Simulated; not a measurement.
# SnCs2Br6, r2SCAN: a self-consistent calculation at fixed positions

Program: an electronic-structure code (development build), plane waves with its own PAW datasets. The cell is a known structure type with other elements put in, at an estimated volume. It was generated, and needn't be a real material.

## Input

Lengths are in Å, energies in eV and positions fractional. Keys for the starting density, mixing and convergence are left out.

```yaml
crystal:
  lattice:
    - [0.0, 5.322036, 5.322036]
    - [5.322036, 0.0, 5.322036]
    - [5.322036, 5.322036, 0.0]
  atoms:
    - { symbol: Sn, position: [0.0, 0.0, 0.0] }
    - { symbol: Cs, position: [0.25, 0.25, 0.25] }
    - { symbol: Cs, position: [0.75, 0.75, 0.75] }
    - { symbol: Br, position: [0.765, 0.235, 0.235] }
    - { symbol: Br, position: [0.235, 0.765, 0.235] }
    - { symbol: Br, position: [0.235, 0.765, 0.765] }
    - { symbol: Br, position: [0.765, 0.235, 0.765] }
    - { symbol: Br, position: [0.235, 0.235, 0.765] }
    - { symbol: Br, position: [0.765, 0.765, 0.235] }
kpoints:
  mp_grid: { grid: [3, 3, 3], shift: [0.0, 0.0, 0.0] }
magnetization:
  spin_polarized: false
scf:
  occupations: { method: fermi_dirac }
  lower_state_search: "off"
hamiltonian:
  pseudopotentials: { kind: paw }
  xc: r2scan
basis:
  ecutwfc: 500
```

## Result

- Free energy: -34180.0809 eV per cell, -3797.7868 eV per atom (its zero depends on the PAW datasets)
- Energy extrapolated to zero smearing: -34180.0809 eV per cell
- Valence electrons: 74
- k-points at the start of the run: 4
- Spin: not polarised

Electrons near each atom are the smooth valence density's integral over a sphere (radii in Å: Sn 1.40, Cs 1.40, Br 1.40). The spheres may overlap, only waves up to 11 Å⁻¹ are summed, and the values aren't ionic charges.

| Atom | Electrons |
|---|---|
| Sn 1 | 12.43 |
| Cs 2 | 6.69 |
| Cs 3 | 6.69 |
| Br 4 | 6.18 |
| Br 5 | 6.18 |
| Br 6 | 6.18 |
| Br 7 | 6.18 |
| Br 8 | 6.18 |
| Br 9 | 6.18 |

Long-wave Fourier components of the smooth valence density, as its integral over the cell times exp(-iG·r), in electrons:

| h k l | d, Å | Re | Im |
|---|---|---|---|
| 0 0 1 | 6.145 | 15.0 | 0.00 |
| 0 1 0 | 6.145 | 15.0 | 0.00 |
| 1 0 0 | 6.145 | 15.0 | 0.00 |
| 1 1 1 | 6.145 | 15.0 | 0.00 |
| 0 1 1 | 5.322 | 9.93 | 0.00 |
| 1 0 1 | 5.322 | 9.93 | 0.00 |
| 1 1 0 | 5.322 | 9.93 | 0.00 |
| 0 1 -1 | 3.763 | 10.2 | 0.00 |
| 1 0 -1 | 3.763 | 10.2 | 0.00 |
| 1 1 2 | 3.763 | 10.2 | 0.00 |
| 1 2 1 | 3.763 | 10.2 | 0.00 |
| 1 -1 0 | 3.763 | 10.2 | 0.00 |
| 2 1 1 | 3.763 | 10.2 | 0.00 |
| 1 1 -1 | 3.209 | 7.88 | 0.00 |

This state isn't known to be the ground state.
